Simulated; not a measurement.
# H8Pt2Na3, r2SCAN: a self-consistent calculation at fixed positions

Program: an electronic-structure code (development build), plane waves with its own PAW datasets. The cell is a crystal's, with a point defect. It was generated, and needn't be a real material.

## Input

Lengths are in Å, energies in eV and positions fractional. Keys for the starting density, mixing and convergence are left out.

```yaml
crystal:
  lattice:
    - [-5.386606, -0.080523, 6.890798]
    - [2.670829, -2.734656, 3.459185]
    - [2.677003, 2.66648, 3.401564]
  atoms:
    - { symbol: H, position: [0.390987, 0.392623, 0.823684] }
    - { symbol: H, position: [0.894281, 0.892396, 0.320923] }
    - { symbol: H, position: [0.107015, 0.672141, 0.110776] }
    - { symbol: H, position: [0.609268, 0.179609, 0.600672] }
    - { symbol: H, position: [0.105571, 0.100809, 0.683471] }
    - { symbol: H, position: [0.60901, 0.600917, 0.175121] }
    - { symbol: H, position: [0.394338, 0.823801, 0.393507] }
    - { symbol: H, position: [0.893099, 0.326861, 0.89409] }
    - { symbol: Pt, position: [0.997863, 0.00265, 0.999476] }
    - { symbol: Pt, position: [0.497085, 0.503066, 0.507451] }
    - { symbol: Na, position: [0.118869, 0.6313, 0.621975] }
    - { symbol: Na, position: [0.374324, 0.876153, 0.876435] }
    - { symbol: Na, position: [0.874701, 0.370097, 0.378812] }
kpoints:
  mp_grid: { grid: [2, 4, 4], shift: [0.5, 0.5, 0.0] }
magnetization:
  spin_polarized: false
scf:
  occupations: { method: fermi_dirac, width: 0.07 }
  lower_state_search: "off"
hamiltonian:
  pseudopotentials: { kind: paw }
  xc: r2scan
total_charge: 1
basis:
  ecutwfc: 500
```

## Result

- Free energy: -29669.4055 eV per cell, -2282.2620 eV per atom (its zero depends on the PAW datasets)
- Energy extrapolated to zero smearing: -29669.2997 eV per cell
- Valence electrons: 70
- k-points at the start of the run: 16
- Spin: not polarised

Electrons near each atom are the smooth valence density's integral over a sphere (radii in Å: H 0.66, Pt 1.40, Na 1.40). The spheres may overlap, only waves up to 11 Å⁻¹ are summed, and the values aren't ionic charges.

| Atom | Electrons |
|---|---|
| H 1 | 0.69 |
| H 2 | 0.70 |
| H 3 | 0.68 |
| H 4 | 0.64 |
| H 5 | 0.71 |
| H 6 | 0.63 |
| H 7 | 0.69 |
| H 8 | 0.69 |
| Pt 9 | 17.27 |
| Pt 10 | 17.19 |
| Na 11 | 8.19 |
| Na 12 | 8.18 |
| Na 13 | 8.18 |

Long-wave Fourier components of the smooth valence density, as its integral over the cell times exp(-iG·r), in electrons:

| h k l | d, Å | Re | Im |
|---|---|---|---|
| 1 0 0 | 8.484 | 6.26 | -5.80 |
| 0 1 0 | 4.572 | -4.92 | 5.38 |
| 0 0 1 | 4.525 | -5.44 | 5.97 |
| 1 1 0 | 4.292 | 29.5 | -7.45 |
| 2 0 0 | 4.242 | 29.5 | 8.28 |
| 0 1 1 | 4.219 | 28.7 | 6.30 |
| 1 1 1 | 4.206 | -5.11 | -4.82 |
| 1 0 1 | 4.203 | 28.3 | -7.53 |
| 1 0 -1 | 3.811 | 4.34 | 0.50 |
| 1 -1 0 | 3.803 | 4.32 | 0.40 |
| 1 -1 -1 | 3.458 | 4.61 | 4.26 |
| 2 1 1 | 3.437 | 9.37 | -0.59 |
| 2 1 0 | 3.361 | 4.90 | 5.08 |
| 2 0 1 | 3.294 | 4.25 | 5.56 |

This state isn't known to be the ground state.
